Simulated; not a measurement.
# O8Cl2B4S2, r2SCAN: a self-consistent calculation at fixed positions

Program: an electronic-structure code (development build), plane waves with its own PAW datasets. The cell is a known structure type with other elements put in, at an estimated volume. It was generated, and needn't be a real material.

## Input

Lengths are in Å, energies in eV and positions fractional. Keys for the starting density, mixing and convergence are left out.

```yaml
crystal:
  lattice:
    - [4.122095, 0.0, 0.0]
    - [1.987272, 6.108955, 0.0]
    - [0.114353, 1.070327, 7.849437]
  atoms:
    - { symbol: O, position: [0.5147, 0.6298, 0.1855] }
    - { symbol: O, position: [0.4853, 0.3702, 0.8145] }
    - { symbol: Cl, position: [0.8544, 0.7972, 0.4576] }
    - { symbol: Cl, position: [0.1456, 0.2028, 0.5424] }
    - { symbol: B, position: [0.842, 0.6482, 0.1468] }
    - { symbol: B, position: [0.158, 0.3518, 0.8532] }
    - { symbol: O, position: [0.0906, 0.4653, 0.1796] }
    - { symbol: O, position: [0.9094, 0.5347, 0.8204] }
    - { symbol: O, position: [0.6314, 0.2337, 0.2105] }
    - { symbol: O, position: [0.3686, 0.7663, 0.7895] }
    - { symbol: O, position: [0.8358, 0.8485, 0.0789] }
    - { symbol: O, position: [0.1642, 0.1515, 0.9211] }
    - { symbol: B, position: [0.4303, 0.4375, 0.196] }
    - { symbol: B, position: [0.5697, 0.5625, 0.804] }
    - { symbol: S, position: [0.21005, 0.03378, 0.22147] }
    - { symbol: S, position: [0.78995, 0.96622, 0.77853] }
kpoints:
  mp_grid: { grid: [5, 3, 3], shift: [0.5, 0.0, 0.5] }
magnetization:
  spin_polarized: false
scf:
  occupations: { method: fermi_dirac, width: 0.0901 }
  lower_state_search: "off"
hamiltonian:
  pseudopotentials: { kind: paw }
  xc: r2scan
basis:
  ecutwfc: 500
```

## Result

- Free energy: -9148.4212 eV per cell, -571.7763 eV per atom (its zero depends on the PAW datasets)
- Energy extrapolated to zero smearing: -9148.3039 eV per cell
- Valence electrons: 86
- k-points at the start of the run: 23
- Spin: not polarised

Electrons near each atom are the smooth valence density's integral over a sphere (radii in Å: O 0.95, Cl 1.28, B 1.15, S 1.32). The spheres may overlap, only waves up to 11 Å⁻¹ are summed, and the values aren't ionic charges.

| Atom | Electrons |
|---|---|
| O 1 | 6.03 |
| O 2 | 6.03 |
| Cl 3 | 6.01 |
| Cl 4 | 6.01 |
| B 5 | 5.75 |
| B 6 | 5.75 |
| O 7 | 6.16 |
| O 8 | 6.16 |
| O 9 | 5.77 |
| O 10 | 5.77 |
| O 11 | 5.75 |
| O 12 | 5.75 |
| B 13 | 5.66 |
| B 14 | 5.66 |
| S 15 | 4.46 |
| S 16 | 4.46 |

Long-wave Fourier components of the smooth valence density, as its integral over the cell times exp(-iG·r), in electrons:

| h k l | d, Å | Re | Im |
|---|---|---|---|
| 0 0 1 | 7.849 | 16.8 | 0.00 |
| 0 1 0 | 6.053 | -5.33 | 0.00 |
| 0 1 1 | 5.141 | -4.96 | 0.00 |
| 0 1 -1 | 4.508 | -6.57 | 0.00 |
| 0 0 2 | 3.925 | -18.4 | 0.00 |
| 1 0 0 | 3.918 | 2.87 | 0.00 |
| 1 1 0 | 3.885 | -6.71 | 0.00 |
| 1 1 1 | 3.566 | 5.39 | 0.00 |
| 1 0 -1 | 3.546 | -6.05 | 0.00 |
| 0 1 2 | 3.517 | 14.8 | 0.00 |
| 1 0 1 | 3.467 | 1.80 | 0.00 |
| 1 1 -1 | 3.403 | -4.92 | 0.00 |
| 0 1 -2 | 3.107 | 9.03 | 0.00 |
| 0 2 0 | 3.026 | -4.69 | 0.00 |

This state isn't known to be the ground state.
